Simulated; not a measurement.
# Mg2Cu4O6, PBE: a self-consistent calculation at fixed positions

Program: an electronic-structure code (development build), plane waves with its own PAW datasets. The cell is a slab in vacuum. It was generated, and needn't be a real material.

## Input

Lengths are in Å, energies in eV and positions fractional. Keys for the starting density, mixing and convergence are left out.

```yaml
crystal:
  lattice:
    - [3.169573, 0.0, 0.0]
    - [0.063754, 10.08241, 0.0]
    - [0.0, 0.0, 20.07959224]
  atoms:
    - { symbol: Mg, position: [0.408741, 0.12967, 0.54894176] }
    - { symbol: Mg, position: [0.646411, 0.640041, 0.54268513] }
    - { symbol: Cu, position: [0.823672, 0.066102, 0.42331537] }
    - { symbol: Cu, position: [0.822397, 0.342445, 0.48707916] }
    - { symbol: Cu, position: [0.208856, 0.854026, 0.48741019] }
    - { symbol: Cu, position: [0.219922, 0.569738, 0.42944296] }
    - { symbol: O, position: [0.466324, 0.195686, 0.45866863] }
    - { symbol: O, position: [0.558747, 0.710293, 0.45925133] }
    - { symbol: O, position: [0.879304, 0.999543, 0.51301542] }
    - { symbol: O, position: [0.891278, 0.261225, 0.57668463] }
    - { symbol: O, position: [0.149291, 0.766001, 0.57432978] }
    - { symbol: O, position: [0.124287, 0.498575, 0.52030681] }
kpoints:
  mp_grid: { grid: [6, 2, 1], shift: [0.5, 0.5, 0.0] }
magnetization:
  spin_polarized: false
scf:
  occupations: { method: fermi_dirac, width: 0.095 }
  lower_state_search: "off"
hamiltonian:
  pseudopotentials: { kind: paw }
  xc: pbe
efield:
  axis: 3
  dipole_correction: true
basis:
  ecutwfc: 420
```

## Result

- Free energy: -33745.3274 eV per cell, -2812.1106 eV per atom (its zero depends on the PAW datasets)
- Energy extrapolated to zero smearing: -33745.2113 eV per cell
- Valence electrons: 132
- k-points at the start of the run: 6
- Spin: not polarised

Electrons near each atom are the smooth valence density's integral over a sphere (radii in Å: Mg 1.40, Cu 1.40, O 0.95). The spheres may overlap, only waves up to 11 Å⁻¹ are summed, and the values aren't ionic charges.

| Atom | Electrons |
|---|---|
| Mg 1 | 9.46 |
| Mg 2 | 9.71 |
| Cu 3 | 18.67 |
| Cu 4 | 18.67 |
| Cu 5 | 18.96 |
| Cu 6 | 18.58 |
| O 7 | 5.63 |
| O 8 | 5.68 |
| O 9 | 5.62 |
| O 10 | 5.50 |
| O 11 | 5.51 |
| O 12 | 5.57 |

Long-wave Fourier components of the smooth valence density, as its integral over the cell times exp(-iG·r), in electrons:

| h k l | d, Å | Re | Im |
|---|---|---|---|
| 0 0 1 | 20.080 | -124 | -10.5 |
| 0 1 0 | 10.082 | 2.38 | 0.13 |
| 0 0 2 | 10.040 | 103 | 18.6 |
| 0 1 1 | 9.010 | -1.89 | -1.03 |
| 0 1 -1 | 9.010 | -2.06 | 0.38 |
| 0 1 2 | 7.114 | 0.74 | 1.87 |
| 0 1 -2 | 7.114 | 1.10 | -0.24 |
| 0 0 3 | 6.693 | -73.5 | -22.8 |
| 0 1 3 | 5.576 | 0.64 | -2.24 |
| 0 1 -3 | 5.576 | 0.05 | -0.51 |
| 0 2 0 | 5.041 | -0.26 | -14.2 |
| 0 0 4 | 5.020 | 41.8 | 22.5 |
| 0 2 1 | 4.889 | -5.69 | -0.16 |
| 0 2 -1 | 4.889 | 7.59 | 22.1 |

This state isn't known to be the ground state.
